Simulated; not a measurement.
# Ag2F6Rb2, PBE: a self-consistent calculation at fixed positions

Program: an electronic-structure code (development build), plane waves with its own PAW datasets. The cell matches entry 1509323 of the Crystallography Open Database, at 1.042 times its volume per atom.

## Input

Lengths are in Å, energies in eV and positions fractional. Keys for the starting density, mixing and convergence are left out.

```yaml
crystal:
  lattice:
    - [-3.211603, 3.211603, 4.278758]
    - [3.211603, -3.211603, 4.278758]
    - [3.211603, 3.211603, -4.278758]
  atoms:
    - { symbol: Ag, position: [0.5, 0.0, 0.5] }
    - { symbol: Ag, position: [0.0, 0.5, 0.5] }
    - { symbol: F, position: [0.75, 0.25, 0.5] }
    - { symbol: F, position: [0.25, 0.75, 0.5] }
    - { symbol: Rb, position: [0.25, 0.25, 0.0] }
    - { symbol: Rb, position: [0.75, 0.75, 0.0] }
    - { symbol: F, position: [0.73, 0.23, 0.96] }
    - { symbol: F, position: [0.23, 0.27, 0.5] }
    - { symbol: F, position: [0.27, 0.77, 0.04] }
    - { symbol: F, position: [0.77, 0.73, 0.5] }
kpoints:
  mp_grid: { grid: [4, 4, 4], shift: [0.0, 0.0, 0.0] }
magnetization:
  spin_polarized: false
scf:
  occupations: { method: fermi_dirac }
  lower_state_search: "off"
hamiltonian:
  pseudopotentials: { kind: paw }
  xc: pbe
basis:
  ecutwfc: 420
```

## Result

- Free energy: -26567.9974 eV per cell, -2656.7997 eV per atom (its zero depends on the PAW datasets)
- Energy extrapolated to zero smearing: -26567.9620 eV per cell
- Valence electrons: 98
- k-points at the start of the run: 13
- Spin: not polarised

Electrons near each atom are the smooth valence density's integral over a sphere (radii in Å: Ag 1.40, F 0.96, Rb 1.40). The spheres may overlap, only waves up to 11 Å⁻¹ are summed, and the values aren't ionic charges.

| Atom | Electrons |
|---|---|
| Ag 1 | 17.99 |
| Ag 2 | 17.99 |
| F 3 | 6.66 |
| F 4 | 6.66 |
| Rb 5 | 7.44 |
| Rb 6 | 7.44 |
| F 7 | 6.65 |
| F 8 | 6.65 |
| F 9 | 6.65 |
| F 10 | 6.65 |

Long-wave Fourier components of the smooth valence density, as its integral over the cell times exp(-iG·r), in electrons:

| h k l | d, Å | Re | Im |
|---|---|---|---|
| 0 0 1 | 4.542 | -31.8 | 0.00 |
| 1 -1 0 | 4.542 | -31.8 | 0.00 |
| 1 1 -1 | 4.279 | 31.2 | 0.00 |
| 1 -1 1 | 3.212 | 24.5 | 0.00 |
| 1 -1 -1 | 3.212 | 24.5 | 0.00 |
| 0 2 -1 | 3.114 | -23.6 | 0.00 |
| 1 1 0 | 3.114 | -23.6 | 0.00 |
| 1 1 -2 | 3.114 | -23.6 | 0.00 |
| 2 0 -1 | 3.114 | -23.6 | 0.00 |
| 0 1 1 | 2.723 | 5.06 | 0.00 |
| 0 1 -2 | 2.723 | -5.06 | 0.00 |
| 1 0 1 | 2.723 | -5.06 | 0.00 |
| 1 0 -2 | 2.723 | 5.06 | 0.00 |
| 1 -2 0 | 2.723 | -5.06 | 0.00 |

This state isn't known to be the ground state.
